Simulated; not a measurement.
# CaSb2O6, r2SCAN: a self-consistent calculation at fixed positions

Program: an electronic-structure code (development build), plane waves with its own PAW datasets. The cell matches entry 2009656 of the Crystallography Open Database, at 1.035 times its volume per atom.

## Input

Lengths are in Å, energies in eV and positions fractional. Keys for the starting density, mixing and convergence are left out.

```yaml
crystal:
  lattice:
    - [5.301413, 0.0, 0.0]
    - [-2.650707, 4.591163, 0.0]
    - [0.0, 0.0, 5.080475]
  atoms:
    - { symbol: Ca, position: [0.0, 0.0, 0.0] }
    - { symbol: Sb, position: [0.33333, 0.66667, 0.5] }
    - { symbol: Sb, position: [0.66667, 0.33333, 0.5] }
    - { symbol: O, position: [0.373, 0.0, 0.2899] }
    - { symbol: O, position: [0.0, 0.373, 0.2899] }
    - { symbol: O, position: [0.627, 0.627, 0.2899] }
    - { symbol: O, position: [0.0, 0.627, 0.7101] }
    - { symbol: O, position: [0.627, 0.0, 0.7101] }
    - { symbol: O, position: [0.373, 0.373, 0.7101] }
kpoints:
  mp_grid: { grid: [4, 4, 4], shift: [0.0, 0.0, 0.5] }
magnetization:
  spin_polarized: false
scf:
  occupations: { method: fermi_dirac }
  lower_state_search: "off"
hamiltonian:
  pseudopotentials: { kind: paw }
  xc: r2scan
basis:
  ecutwfc: 500
```

## Result

- Free energy: -18234.3564 eV per cell, -2026.0396 eV per atom (its zero depends on the PAW datasets)
- Energy extrapolated to zero smearing: -18234.3564 eV per cell
- Valence electrons: 76
- k-points at the start of the run: 10
- Spin: not polarised

Electrons near each atom are the smooth valence density's integral over a sphere (radii in Å: Ca 1.40, Sb 1.40, O 0.95). The spheres may overlap, only waves up to 11 Å⁻¹ are summed, and the values aren't ionic charges.

| Atom | Electrons |
|---|---|
| Ca 1 | 8.34 |
| Sb 2 | 13.98 |
| Sb 3 | 13.98 |
| O 4 | 5.81 |
| O 5 | 5.81 |
| O 6 | 5.81 |
| O 7 | 5.81 |
| O 8 | 5.81 |
| O 9 | 5.81 |

Long-wave Fourier components of the smooth valence density, as its integral over the cell times exp(-iG·r), in electrons:

| h k l | d, Å | Re | Im |
|---|---|---|---|
| 0 0 1 | 5.080 | -24.1 | 0.00 |
| 0 1 0 | 4.591 | -8.19 | 0.00 |
| 1 -1 0 | 4.591 | -8.19 | 0.00 |
| 1 0 0 | 4.591 | -8.19 | 0.00 |
| 0 1 1 | 3.406 | 16.6 | 0.00 |
| 0 1 -1 | 3.406 | 16.6 | 0.00 |
| 1 -1 1 | 3.406 | 16.6 | 0.00 |
| 1 -1 -1 | 3.406 | 16.6 | 0.00 |
| 1 0 1 | 3.406 | 16.6 | 0.00 |
| 1 0 -1 | 3.406 | 16.6 | 0.00 |
| 1 -2 0 | 2.651 | 8.90 | 0.00 |
| 1 1 0 | 2.651 | 8.90 | 0.00 |
| 2 -1 0 | 2.651 | 8.90 | 0.00 |
| 0 0 2 | 2.540 | -0.79 | 0.00 |

This state isn't known to be the ground state.
